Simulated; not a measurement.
# V2Cl2O2, a composed functional: a self-consistent calculation at fixed positions

Program: an electronic-structure code (development build), plane waves with its own PAW datasets. The cell is strained, with displaced atoms. It was generated, and needn't be a real material.

## Input

Lengths are in Å, energies in eV and positions fractional. Keys for the starting density, mixing and convergence are left out.

```yaml
crystal:
  lattice:
    - [3.774295, -0.029971, -0.011776]
    - [-0.026165, 3.266653, -0.015267]
    - [-0.024643, -0.036595, 7.870435]
  atoms:
    - { symbol: V, position: [0.010652, 0.496941, 0.111336] }
    - { symbol: V, position: [0.514732, 0.009504, 0.879172] }
    - { symbol: Cl, position: [0.975986, 0.989347, 0.328718] }
    - { symbol: Cl, position: [0.496649, 0.483711, 0.663746] }
    - { symbol: O, position: [0.980439, 0.993554, 0.95293] }
    - { symbol: O, position: [0.501112, 0.498337, 0.047633] }
kpoints:
  mp_grid: { grid: [3, 4, 2], shift: [0, 0, 0] }
magnetization:
  spin_polarized: false
scf:
  occupations: { method: fermi_dirac }
hamiltonian:
  pseudopotentials: { kind: paw }
  xc:
    exchange: pbe
    correlation: pbe
    exx: { coeff: 0.376, omega: 0.196 }
basis:
  ecutwfc: 420
```

## Result

The hybrid ran on the mesh above. Its free energy and density were then corrected to a 5×6×3 mesh, by adding the change that a PBE run showed between the two meshes.

- Free energy: -9122.3644 eV per cell, -1520.3941 eV per atom (its zero depends on the PAW datasets)
- Valence electrons: 52
- k-points at the start of the run: 14
- Spin: not polarised

Electrons near each atom are the smooth valence density's integral over a sphere (radii in Å: V 1.40, Cl 1.28, O 0.95). The spheres may overlap, only waves up to 11 Å⁻¹ are summed, and the values aren't ionic charges.

| Atom | Electrons |
|---|---|
| V 1 | 12.59 |
| V 2 | 12.57 |
| Cl 3 | 6.31 |
| Cl 4 | 6.31 |
| O 5 | 5.86 |
| O 6 | 5.84 |

Long-wave Fourier components of the smooth valence density, as its integral over the cell times exp(-iG·r), in electrons:

| h k l | d, Å | Re | Im |
|---|---|---|---|
| 0 0 1 | 7.870 | 22.4 | 0.34 |
| 0 0 2 | 3.935 | 5.79 | -0.12 |
| 1 0 0 | 3.774 | -0.07 | 1.52 |
| 1 0 -1 | 3.411 | 1.06 | 16.7 |
| 1 0 1 | 3.394 | -0.03 | -15.6 |
| 0 1 0 | 3.266 | -0.01 | -0.68 |
| 0 1 -1 | 3.027 | -0.90 | -7.58 |
| 0 1 1 | 3.007 | 0.49 | 7.02 |
| 1 0 -2 | 2.732 | 2.63 | 5.53 |
| 1 0 2 | 2.715 | -1.25 | -5.24 |
| 0 0 3 | 2.623 | 2.40 | -0.37 |
| 0 1 -2 | 2.525 | -0.83 | -22.8 |
| 0 1 2 | 2.502 | -1.23 | 22.7 |
| 1 -1 0 | 2.490 | -1.40 | 1.14 |

This state isn't known to be the ground state.
